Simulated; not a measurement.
# SiLiO, PBE: a self-consistent calculation at fixed positions

Program: an electronic-structure code (development build), plane waves with its own PAW datasets. The cell is a known structure type with other elements put in, then strained and with its atoms displaced. It was generated, and needn't be a real material.

## Input

Lengths are in Å, energies in eV and positions fractional. Keys for the starting density, mixing and convergence are left out.

```yaml
crystal:
  lattice:
    - [-0.000502, 2.783293, 2.695812]
    - [2.874574, 0.007319, 2.68799]
    - [2.895844, 2.796742, -0.013951]
  atoms:
    - { symbol: Si, position: [0.493269, 0.569859, 0.4687] }
    - { symbol: Li, position: [0.736802, 0.731473, 0.75961] }
    - { symbol: O, position: [0.245595, 0.298546, 0.24571] }
kpoints:
  mp_grid: { grid: [6, 6, 6], shift: [0.5, 0.0, 0.5] }
magnetization:
  spin_polarized: false
scf:
  occupations: { method: fermi_dirac }
  lower_state_search: "off"
hamiltonian:
  pseudopotentials: { kind: paw }
  xc: pbe
basis:
  ecutwfc: 420
```

## Result

- Free energy: -1404.7604 eV per cell, -468.2535 eV per atom (its zero depends on the PAW datasets)
- Energy extrapolated to zero smearing: -1404.7362 eV per cell
- Valence electrons: 13
- k-points at the start of the run: 108
- Spin: not polarised

Electrons near each atom are the smooth valence density's integral over a sphere (radii in Å: Si 1.40, Li 1.40, O 0.95). The spheres may overlap, only waves up to 11 Å⁻¹ are summed, and the values aren't ionic charges.

| Atom | Electrons |
|---|---|
| Si 1 | 2.92 |
| Li 2 | 2.96 |
| O 3 | 5.39 |

Long-wave Fourier components of the smooth valence density, as its integral over the cell times exp(-iG·r), in electrons:

| h k l | d, Å | Re | Im |
|---|---|---|---|
| 0 0 1 | 3.237 | -0.92 | -2.95 |
| 1 0 0 | 3.216 | -1.23 | -2.77 |
| 1 1 1 | 3.215 | 0.24 | 2.86 |
| 0 1 0 | 3.205 | -2.71 | -1.98 |
| 0 1 1 | 2.885 | -5.04 | 0.86 |
| 1 0 1 | 2.786 | -5.17 | -0.08 |
| 1 1 0 | 2.699 | -4.99 | 0.49 |
| 1 1 2 | 2.012 | 4.36 | -0.55 |
| 1 -1 0 | 1.997 | 4.33 | 0.94 |
| 1 0 -1 | 1.979 | 4.34 | 0.21 |
| 1 2 1 | 1.963 | 3.87 | -1.16 |
| 0 1 -1 | 1.941 | 4.10 | -0.65 |
| 2 1 1 | 1.936 | 4.13 | -0.30 |
| 0 1 2 | 1.731 | 0.69 | 0.89 |

This state isn't known to be the ground state.
